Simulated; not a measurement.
# OCu, PBE: a self-consistent calculation at fixed positions

Program: an electronic-structure code (development build), plane waves with its own PAW datasets. The system is an isolated atom, molecule or cluster in a periodic box.

## Input

Lengths are in Å, energies in eV and positions fractional. Keys for the starting density, mixing and convergence are left out.

```yaml
crystal:
  lattice:
    - [11.673301, 0.0, 0.0]
    - [0.0, 6.577554, 0.0]
    - [0.0, 0.0, 7.582305]
  atoms:
    - { symbol: O, position: [0.114885, 0.558392, 0.909229] }
    - { symbol: Cu, position: [0.306548, 0.538191, 0.941194] }
kpoints:
  mp_grid: { grid: [1, 1, 1], shift: [0.0, 0.0, 0.0] }
magnetization:
  spin_polarized: false
scf:
  occupations: { method: fermi_dirac }
  lower_state_search: "off"
hamiltonian:
  pseudopotentials: { kind: paw }
  xc: pbe
basis:
  ecutwfc: 420
```

## Result

- Free energy: -7185.3128 eV per cell, -3592.6564 eV per atom (its zero depends on the PAW datasets)
- Energy extrapolated to zero smearing: -7185.1993 eV per cell
- Valence electrons: 25
- k-points at the start of the run: 1
- Spin: not polarised

Electrons near each atom are the smooth valence density's integral over a sphere (radii in Å: O 0.95, Cu 1.40). The spheres may overlap, only waves up to 11 Å⁻¹ are summed, and the values aren't ionic charges.

| Atom | Electrons |
|---|---|
| O 1 | 5.19 |
| Cu 2 | 17.83 |

Long-wave Fourier components of the smooth valence density, as its integral over the cell times exp(-iG·r), in electrons:

| h k l | d, Å | Re | Im |
|---|---|---|---|
| 1 0 0 | 11.673 | -1.62 | -21.3 |
| 0 0 1 | 7.582 | 21.6 | 9.65 |
| 0 1 0 | 6.578 | -22.5 | 6.27 |
| 1 0 1 | 6.359 | 6.07 | -18.4 |
| 1 0 -1 | 6.359 | -9.96 | -18.7 |
| 2 0 0 | 5.837 | -12.5 | 5.52 |
| 1 1 0 | 5.731 | 6.99 | 19.3 |
| 1 -1 0 | 5.731 | -3.42 | 19.1 |
| 0 1 1 | 4.969 | -22.0 | -3.28 |
| 0 1 -1 | 4.969 | -17.0 | 14.1 |
| 2 0 1 | 4.625 | -12.3 | 1.33 |
| 2 0 -1 | 4.625 | -10.2 | 9.78 |
| 1 1 1 | 4.572 | -0.97 | 18.8 |
| 1 1 -1 | 4.572 | 14.1 | 14.8 |

This state isn't known to be the ground state.
